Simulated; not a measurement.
# Nb4Rh4, PBE with spin-orbit coupling: a self-consistent calculation at fixed positions

Program: an electronic-structure code (development build), plane waves with its own PAW datasets. The cell matches entry 1522782 of the Crystallography Open Database, at 0.974 times its volume per atom.

## Input

Lengths are in Å, energies in eV and positions fractional. Keys for the starting density, mixing and convergence are left out.

```yaml
crystal:
  lattice:
    - [4.471139, 0.0, 4.766571]
    - [0.0, 2.788762, 0.0]
    - [4.471139, 0.0, -4.766571]
  atoms:
    - { symbol: Nb, position: [0.216, 0.0, 0.034], spin: 1, spin_axis: [0.68414, 0.0, -0.72935] }
    - { symbol: Nb, position: [0.716, 0.0, 0.534], spin: 1, spin_axis: [0.68414, 0.0, -0.72935] }
    - { symbol: Nb, position: [0.284, 0.0, 0.466], spin: 1, spin_axis: [0.68414, 0.0, -0.72935] }
    - { symbol: Nb, position: [0.784, 0.0, 0.966], spin: 1, spin_axis: [0.68414, 0.0, -0.72935] }
    - { symbol: Rh, position: [0.461, 0.5, 0.789], spin: 1, spin_axis: [0.68414, 0.0, -0.72935] }
    - { symbol: Rh, position: [0.961, 0.5, 0.289], spin: 1, spin_axis: [0.68414, 0.0, -0.72935] }
    - { symbol: Rh, position: [0.039, 0.5, 0.711], spin: 1, spin_axis: [0.68414, 0.0, -0.72935] }
    - { symbol: Rh, position: [0.539, 0.5, 0.211], spin: 1, spin_axis: [0.68414, 0.0, -0.72935] }
kpoints:
  mp_grid: { grid: [3, 6, 3], shift: [0.0, 0.5, 0.0] }
magnetization:
  noncollinear: true
  spin_orbit: true
scf:
  occupations: { method: fermi_dirac }
hamiltonian:
  pseudopotentials: { kind: paw_fr }
  xc: pbe
basis:
  ecutwfc: 420
```

## Result

- Free energy: -43834.6942 eV per cell, -5479.3368 eV per atom (its zero depends on the PAW datasets)
- Energy extrapolated to zero smearing: -43834.5597 eV per cell
- Valence electrons: 120
- k-points at the start of the run: 15
- Spin: spinor wavefunctions, with every site's spin moment under 0.01 μB

Electrons near each atom are the smooth valence density's integral over a sphere (radii in Å: Nb 1.40, Rh 1.40). The spheres may overlap, only waves up to 11 Å⁻¹ are summed, and the values aren't ionic charges.

| Atom | Electrons |
|---|---|
| Nb 1 | 11.63 |
| Nb 2 | 11.63 |
| Nb 3 | 11.63 |
| Nb 4 | 11.63 |
| Rh 5 | 16.61 |
| Rh 6 | 16.61 |
| Rh 7 | 16.61 |
| Rh 8 | 16.61 |

Long-wave Fourier components of the smooth valence density, as its integral over the cell times exp(-iG·r), in electrons:

| h k l | d, Å | Re | Im |
|---|---|---|---|
| 1 0 -1 | 4.767 | -10.0 | 0.00 |
| 0 0 2 | 3.261 | -13.3 | 0.00 |
| 2 0 0 | 3.261 | 13.3 | 0.00 |
| 0 1 0 | 2.789 | -15.3 | 0.00 |
| 1 1 -1 | 2.407 | 24.4 | 0.00 |
| 1 -1 -1 | 2.407 | 24.4 | 0.00 |
| 2 0 -2 | 2.383 | -32.2 | 0.00 |
| 2 0 2 | 2.236 | -49.2 | 0.00 |
| 0 1 2 | 2.119 | 40.4 | 0.00 |
| 0 1 -2 | 2.119 | 40.4 | 0.00 |
| 2 1 0 | 2.119 | -40.4 | 0.00 |
| 2 -1 0 | 2.119 | -40.4 | 0.00 |
| 1 0 -3 | 2.103 | 36.0 | 0.00 |
| 3 0 -1 | 2.103 | -36.0 | 0.00 |

This state isn't known to be the ground state.
